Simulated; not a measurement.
# ZnTb, PBE: a self-consistent calculation at fixed positions

Program: an electronic-structure code (development build), plane waves with its own PAW datasets. The cell is a known structure type with other elements put in, at an estimated volume. It was generated, and needn't be a real material.

## Input

Lengths are in Å, energies in eV and positions fractional. Keys for the starting density, mixing and convergence are left out.

```yaml
crystal:
  lattice:
    - [3.608337, 0.0, 0.0]
    - [0.0, 3.608337, 0.0]
    - [0.0, 0.0, 3.608337]
  atoms:
    - { symbol: Zn, position: [0.5, 0.5, 0.5] }
    - { symbol: Tb, position: [0.0, 0.0, 0.0] }
kpoints:
  mp_grid: { grid: [5, 5, 5], shift: [0.0, 0.0, 0.0] }
magnetization:
  spin_polarized: false
scf:
  occupations: { method: fermi_dirac }
  lower_state_search: "off"
hamiltonian:
  pseudopotentials: { kind: paw }
  xc: pbe
basis:
  ecutwfc: 420
```

## Result

- Free energy: -13258.5354 eV per cell, -6629.2677 eV per atom (its zero depends on the PAW datasets)
- Energy extrapolated to zero smearing: -13258.1400 eV per cell
- Valence electrons: 31
- k-points at the start of the run: 10
- Spin: not polarised

Electrons near each atom are the smooth valence density's integral over a sphere (radii in Å: Zn 1.40, Tb 1.40). The spheres may overlap, only waves up to 11 Å⁻¹ are summed, and the values aren't ionic charges.

| Atom | Electrons |
|---|---|
| Zn 1 | 11.17 |
| Tb 2 | 16.93 |

Long-wave Fourier components of the smooth valence density, as its integral over the cell times exp(-iG·r), in electrons:

| h k l | d, Å | Re | Im |
|---|---|---|---|
| 0 0 1 | 3.608 | 3.89 | 0.00 |
| 0 1 0 | 3.608 | 3.89 | 0.00 |
| 1 0 0 | 3.608 | 3.89 | 0.00 |
| 0 1 1 | 2.551 | 17.8 | 0.00 |
| 0 1 -1 | 2.551 | 17.8 | 0.00 |
| 1 0 1 | 2.551 | 17.8 | 0.00 |
| 1 0 -1 | 2.551 | 17.8 | 0.00 |
| 1 1 0 | 2.551 | 17.8 | 0.00 |
| 1 -1 0 | 2.551 | 17.8 | 0.00 |
| 1 1 1 | 2.083 | 1.74 | 0.00 |
| 1 1 -1 | 2.083 | 1.74 | 0.00 |
| 1 -1 1 | 2.083 | 1.74 | 0.00 |
| 1 -1 -1 | 2.083 | 1.74 | 0.00 |
| 0 0 2 | 1.804 | 12.5 | 0.00 |

This state isn't known to be the ground state.
